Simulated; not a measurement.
# Pt4Yb2, a composed functional: a self-consistent calculation at fixed positions

Program: an electronic-structure code (development build), plane waves with its own PAW datasets. The cell is a known structure type with other elements put in, then strained and with its atoms displaced. It was generated, and needn't be a real material.

## Input

Lengths are in Å, energies in eV and positions fractional. Keys for the starting density, mixing and convergence are left out.

```yaml
crystal:
  lattice:
    - [0.220969, 3.649392, 3.776196]
    - [4.003694, 0.046687, 3.950478]
    - [4.001885, 3.821864, 0.048496]
  atoms:
    - { symbol: Pt, position: [0.512125, 0.51937, 0.445782] }
    - { symbol: Pt, position: [0.974878, 0.504955, 0.56307] }
    - { symbol: Pt, position: [0.49185, 0.506346, 0.023297] }
    - { symbol: Pt, position: [0.478133, 0.98499, 0.538779] }
    - { symbol: Yb, position: [0.081876, 0.165719, 0.129006] }
    - { symbol: Yb, position: [0.898503, 0.90132, 0.827449] }
kpoints:
  mp_grid: { grid: [4, 4, 4], shift: [0.0, 0.5, 0.0] }
magnetization:
  spin_polarized: false
scf:
  occupations: { method: fermi_dirac }
  lower_state_search: "off"
hamiltonian:
  pseudopotentials: { kind: paw }
  xc:
    exchange: { pbe: { weight: 1.0, kappa: 0.836, mu: 0.1321 } }
    correlation: { pbe: { weight: 1.0, beta: 0.0883 } }
basis:
  ecutwfc: 420
```

## Result

- Free energy: -76815.5257 eV per cell, -12802.5876 eV per atom (its zero depends on the PAW datasets)
- Energy extrapolated to zero smearing: -76815.3489 eV per cell
- Valence electrons: 120
- k-points at the start of the run: 32
- Spin: not polarised

Electrons near each atom are the smooth valence density's integral over a sphere (radii in Å: Pt 1.40, Yb 1.40). The spheres may overlap, only waves up to 11 Å⁻¹ are summed, and the values aren't ionic charges.

| Atom | Electrons |
|---|---|
| Pt 1 | 17.16 |
| Pt 2 | 17.24 |
| Pt 3 | 17.23 |
| Pt 4 | 17.13 |
| Yb 5 | 22.15 |
| Yb 6 | 22.12 |

Long-wave Fourier components of the smooth valence density, as the integral over the cell of the density times exp(-iG·r), in electrons:

| h k l | d, Å | Re | Im |
|---|---|---|---|
| 1 1 1 | 4.516 | 0.05 | -7.58 |
| 0 0 1 | 4.451 | -3.36 | 5.25 |
| 0 1 0 | 4.445 | -2.27 | -1.53 |
| 1 0 0 | 4.184 | 4.81 | 2.62 |
| 0 1 1 | 3.882 | -8.81 | 2.38 |
| 1 1 0 | 3.833 | 6.21 | -8.03 |
| 1 0 1 | 3.706 | 1.64 | 6.60 |
| 1 2 1 | 2.812 | -30.1 | 12.8 |
| 1 1 2 | 2.764 | -29.5 | 6.72 |
| 0 1 -1 | 2.713 | 27.6 | -15.6 |
| 1 0 -1 | 2.650 | 28.1 | -9.34 |
| 2 1 1 | 2.618 | -29.2 | -2.30 |
| 1 -1 0 | 2.605 | 27.9 | 6.86 |
| 1 2 2 | 2.400 | -33.1 | -3.08 |

This state isn't known to be the ground state.
